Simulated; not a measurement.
# Br8Nb2, r2SCAN: a self-consistent calculation at fixed positions

Program: an electronic-structure code (development build), plane waves with its own PAW datasets. The cell is a known structure type with other elements put in, then strained and with its atoms displaced. It was generated, and needn't be a real material.

## Input

Lengths are in Å, energies in eV and positions fractional. Keys for the starting density, mixing and convergence are left out.

```yaml
crystal:
  lattice:
    - [0.015841, 7.100422, -0.047239]
    - [4.083937, -3.571732, 4.752171]
    - [4.501534, 3.59063, -4.834008]
  atoms:
    - { symbol: Br, position: [0.694918, 0.214034, 0.812652] }
    - { symbol: Br, position: [0.389617, 0.811179, 0.091385] }
    - { symbol: Br, position: [0.231376, 0.72103, 0.693668] }
    - { symbol: Br, position: [0.189587, 0.262118, 0.311189] }
    - { symbol: Br, position: [0.730047, 0.268496, 0.308821] }
    - { symbol: Br, position: [0.811303, 0.785435, 0.695696] }
    - { symbol: Br, position: [0.200031, 0.228822, 0.835444] }
    - { symbol: Br, position: [0.792483, 0.782177, 0.18852] }
    - { symbol: Nb, position: [0.226195, 0.014207, 0.001422] }
    - { symbol: Nb, position: [0.783612, 0.051626, 0.976748] }
kpoints:
  mp_grid: { grid: [3, 3, 3], shift: [0.5, 0.0, 0.0] }
magnetization:
  spin_polarized: false
scf:
  occupations: { method: gaussian, width: 0.0442 }
  lower_state_search: "off"
hamiltonian:
  pseudopotentials: { kind: paw }
  xc: r2scan
basis:
  ecutwfc: 500
```

## Result

- Free energy: -31478.1214 eV per cell, -3147.8121 eV per atom (its zero depends on the PAW datasets)
- Energy extrapolated to zero smearing: -31478.1214 eV per cell
- Valence electrons: 82
- k-points at the start of the run: 14
- Spin: not polarised

Electrons near each atom are the smooth valence density's integral over a sphere (radii in Å: Br 1.40, Nb 1.40). The spheres may overlap, only waves up to 11 Å⁻¹ are summed, and the values aren't ionic charges.

| Atom | Electrons |
|---|---|
| Br 1 | 6.25 |
| Br 2 | 6.34 |
| Br 3 | 6.10 |
| Br 4 | 6.14 |
| Br 5 | 6.15 |
| Br 6 | 6.22 |
| Br 7 | 6.39 |
| Br 8 | 6.13 |
| Nb 9 | 11.32 |
| Nb 10 | 11.71 |

Long-wave Fourier components of the smooth valence density, as the integral over the cell of the density times exp(-iG·r), in electrons:

| h k l | d, Å | Re | Im |
|---|---|---|---|
| 0 0 1 | 6.545 | 25.7 | 3.39 |
| 0 1 0 | 6.218 | 25.4 | -4.75 |
| 1 -1 1 | 5.730 | 0.89 | -0.52 |
| 1 0 0 | 5.659 | 4.86 | 1.65 |
| 1 0 1 | 5.479 | 1.34 | 0.63 |
| 1 -1 0 | 5.458 | 1.38 | 3.28 |
| 0 1 -1 | 4.767 | 23.8 | -4.21 |
| 0 1 1 | 4.287 | 17.8 | -0.34 |
| 1 -1 2 | 3.675 | -4.00 | 1.20 |
| 1 0 -1 | 3.632 | -1.18 | -2.72 |
| 1 -2 1 | 3.551 | -3.12 | 1.81 |
| 2 -1 1 | 3.550 | -14.6 | -6.67 |
| 1 1 0 | 3.522 | 2.77 | -0.36 |
| 1 0 2 | 3.490 | -2.53 | -2.75 |

This state isn't known to be the ground state.
